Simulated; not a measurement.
# PbY, PBE: a self-consistent calculation at fixed positions

Program: an electronic-structure code (development build), plane waves with its own PAW datasets. The cell is a known structure type with other elements put in, at an estimated volume. It was generated, and needn't be a real material.

## Input

Lengths are in Å, energies in eV and positions fractional. Keys for the starting density, mixing and convergence are left out.

```yaml
crystal:
  lattice:
    - [0.0, 3.07826, 3.07826]
    - [3.07826, 0.0, 3.07826]
    - [3.07826, 3.07826, 0.0]
  atoms:
    - { symbol: Pb, position: [0.0, 0.0, 0.0] }
    - { symbol: "Y", position: [0.5, 0.5, 0.5] }
kpoints:
  mp_grid: { grid: [5, 5, 5], shift: [0.0, 0.0, 0.0] }
magnetization:
  spin_polarized: false
scf:
  occupations: { method: fermi_dirac }
  lower_state_search: "off"
hamiltonian:
  pseudopotentials: { kind: paw }
  xc: pbe
basis:
  ecutwfc: 420
```

## Result

- Free energy: -15755.8288 eV per cell, -7877.9144 eV per atom (its zero depends on the PAW datasets)
- Energy extrapolated to zero smearing: -15755.8046 eV per cell
- Valence electrons: 25
- k-points at the start of the run: 10
- Spin: not polarised

Electrons near each atom are the smooth valence density's integral over a sphere (radii in Å: Pb 1.40, Y 1.40). The spheres may overlap, only waves up to 11 Å⁻¹ are summed, and the values aren't ionic charges.

| Atom | Electrons |
|---|---|
| Pb 1 | 12.27 |
| Y 2 | 8.89 |

Long-wave Fourier components of the smooth valence density, as its integral over the cell times exp(-iG·r), in electrons:

| h k l | d, Å | Re | Im |
|---|---|---|---|
| 0 0 1 | 3.554 | 2.60 | 0.00 |
| 0 1 0 | 3.554 | 2.60 | 0.00 |
| 1 0 0 | 3.554 | 2.60 | 0.00 |
| 1 1 1 | 3.554 | 2.60 | 0.00 |
| 0 1 1 | 3.078 | 13.0 | 0.00 |
| 1 0 1 | 3.078 | 13.0 | 0.00 |
| 1 1 0 | 3.078 | 13.0 | 0.00 |
| 0 1 -1 | 2.177 | 8.22 | 0.00 |
| 1 0 -1 | 2.177 | 8.22 | 0.00 |
| 1 1 2 | 2.177 | 8.22 | 0.00 |
| 1 -1 0 | 2.177 | 8.22 | 0.00 |
| 1 2 1 | 2.177 | 8.22 | 0.00 |
| 2 1 1 | 2.177 | 8.22 | 0.00 |
| 0 1 2 | 1.856 | 1.19 | 0.00 |

This state isn't known to be the ground state.
